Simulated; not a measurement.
# SnHg2Cl6, PBEsol: a self-consistent calculation at fixed positions

Program: an electronic-structure code (development build), plane waves with its own PAW datasets. The cell is a known structure type with other elements put in, then strained and with its atoms displaced. It was generated, and needn't be a real material.

## Input

Lengths are in Å, energies in eV and positions fractional. Keys for the starting density, mixing and convergence are left out.

```yaml
crystal:
  lattice:
    - [-0.025722, 4.838541, 4.897344]
    - [4.780965, 0.012158, 4.859464]
    - [4.848172, 4.867867, -0.055049]
  atoms:
    - { symbol: Sn, position: [0.485788, 0.497135, 0.476276] }
    - { symbol: Hg, position: [0.720828, 0.744934, 0.76224] }
    - { symbol: Hg, position: [0.225359, 0.275616, 0.222559] }
    - { symbol: Cl, position: [0.263571, 0.757362, 0.733295] }
    - { symbol: Cl, position: [0.734082, 0.265692, 0.755846] }
    - { symbol: Cl, position: [0.731345, 0.264088, 0.270272] }
    - { symbol: Cl, position: [0.259187, 0.71109, 0.268362] }
    - { symbol: Cl, position: [0.707652, 0.759149, 0.269534] }
    - { symbol: Cl, position: [0.266189, 0.27435, 0.722538] }
kpoints:
  mp_grid: { grid: [3, 3, 3], shift: [0.0, 0.5, 0.0] }
magnetization:
  spin_polarized: false
scf:
  occupations: { method: fermi_dirac }
  lower_state_search: "off"
hamiltonian:
  pseudopotentials: { kind: paw }
  xc: pbesol
basis:
  ecutwfc: 420
```

## Result

- Free energy: -39653.1208 eV per cell, -4405.9023 eV per atom (its zero depends on the PAW datasets)
- Energy extrapolated to zero smearing: -39653.0498 eV per cell
- Valence electrons: 96
- k-points at the start of the run: 14
- Spin: not polarised

Electrons near each atom are the smooth valence density's integral over a sphere (radii in Å: Sn 1.40, Hg 1.40, Cl 1.28). The spheres may overlap, only waves up to 11 Å⁻¹ are summed, and the values aren't ionic charges.

| Atom | Electrons |
|---|---|
| Sn 1 | 13.05 |
| Hg 2 | 18.28 |
| Hg 3 | 18.28 |
| Cl 4 | 6.14 |
| Cl 5 | 6.12 |
| Cl 6 | 6.36 |
| Cl 7 | 6.39 |
| Cl 8 | 6.19 |
| Cl 9 | 6.32 |

Long-wave Fourier components of the smooth valence density, as its integral over the cell times exp(-iG·r), in electrons:

| h k l | d, Å | Re | Im |
|---|---|---|---|
| 0 0 1 | 5.670 | -10.6 | -1.41 |
| 1 0 0 | 5.624 | -16.1 | -1.29 |
| 1 1 1 | 5.585 | -12.3 | -2.79 |
| 0 1 0 | 5.566 | -17.5 | -0.05 |
| 1 1 0 | 4.905 | -10.7 | -1.53 |
| 1 0 1 | 4.847 | -10.5 | -2.61 |
| 0 1 1 | 4.827 | -11.3 | 2.32 |
| 1 0 -1 | 3.474 | 28.5 | 2.91 |
| 0 1 -1 | 3.454 | 27.8 | -4.82 |
| 2 1 1 | 3.442 | 26.6 | 10.4 |
| 1 1 2 | 3.435 | 26.7 | 10.3 |
| 1 2 1 | 3.408 | 27.5 | 7.46 |
| 1 -1 0 | 3.406 | 27.4 | 8.19 |
| 1 1 -1 | 2.971 | -13.4 | -0.17 |

This state isn't known to be the ground state.
